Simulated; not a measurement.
# In4Pt6, a composed functional: a self-consistent calculation at fixed positions

Program: an electronic-structure code (development build), plane waves with its own PAW datasets. The cell is a known structure type with other elements put in, then strained and with its atoms displaced. It was generated, and needn't be a real material.

## Input

Lengths are in Å, energies in eV and positions fractional. Keys for the starting density, mixing and convergence are left out.

```yaml
crystal:
  lattice:
    - [0.001327, 3.603241, -0.00211]
    - [6.409707, -1.799251, -0.009388]
    - [0.801208, 0.005467, -8.833675]
  atoms:
    - { symbol: In, position: [0.217306, 0.382571, 0.861059] }
    - { symbol: In, position: [0.76801, 0.573028, 0.157442] }
    - { symbol: In, position: [0.622215, 0.220797, 0.566682] }
    - { symbol: In, position: [0.386517, 0.783726, 0.442711] }
    - { symbol: Pt, position: [0.045435, 0.056726, 0.726092] }
    - { symbol: Pt, position: [0.979592, 0.938501, 0.285478] }
    - { symbol: Pt, position: [0.813749, 0.563408, 0.657276] }
    - { symbol: Pt, position: [0.256662, 0.454102, 0.343551] }
    - { symbol: Pt, position: [0.38167, 0.7428, 0.979067] }
    - { symbol: Pt, position: [0.644682, 0.266378, 0.020944] }
kpoints:
  mp_grid: { grid: [3, 2, 1], shift: [0, 0, 0] }
magnetization:
  spin_polarized: false
scf:
  occupations: { method: fermi_dirac }
hamiltonian:
  pseudopotentials: { kind: paw }
  xc:
    exchange: pbe
    correlation: pbe
    exx: [{ coeff: 0.357, omega: 0.905 }, { coeff: 0.061 }]
basis:
  ecutwfc: 420
```

## Result

The hybrid ran on the mesh above. Its free energy and density were then corrected to a 5×3×2 mesh, by adding the change that a PBE run showed between the two meshes.

- Free energy: -97559.4245 eV per cell, -9755.9425 eV per atom (its zero depends on the PAW datasets)
- Valence electrons: 160
- k-points at the start of the run: 4
- Spin: not polarised

Electrons near each atom are the smooth valence density's integral over a sphere (radii in Å: In 1.40, Pt 1.40). The spheres may overlap, only waves up to 11 Å⁻¹ are summed, and the values aren't ionic charges.

| Atom | Electrons |
|---|---|
| In 1 | 12.10 |
| In 2 | 12.07 |
| In 3 | 11.83 |
| In 4 | 11.94 |
| Pt 5 | 17.08 |
| Pt 6 | 17.04 |
| Pt 7 | 17.02 |
| Pt 8 | 17.19 |
| Pt 9 | 16.91 |
| Pt 10 | 17.23 |

Long-wave Fourier components of the smooth valence density, as its integral over the cell times exp(-iG·r), in electrons:

| h k l | d, Å | Re | Im |
|---|---|---|---|
| 0 0 1 | 8.832 | 0.71 | 0.10 |
| 0 1 0 | 6.383 | -16.7 | -0.45 |
| 0 1 1 | 5.415 | 9.92 | -0.62 |
| 0 1 -1 | 4.962 | -21.0 | -6.11 |
| 0 0 2 | 4.416 | -1.67 | 1.81 |
| 0 1 2 | 3.799 | -13.0 | 1.79 |
| 0 1 -2 | 3.485 | -2.91 | -2.45 |
| 1 0 0 | 3.468 | 1.86 | -1.02 |
| 1 -1 0 | 3.467 | 4.91 | -2.53 |
| 1 0 1 | 3.257 | -12.8 | 5.32 |
| 1 -1 -1 | 3.254 | -11.0 | 3.84 |
| 1 -1 1 | 3.202 | -1.11 | -0.40 |
| 1 0 -1 | 3.200 | -6.44 | -2.90 |
| 0 2 0 | 3.192 | 2.85 | 1.87 |

This state isn't known to be the ground state.
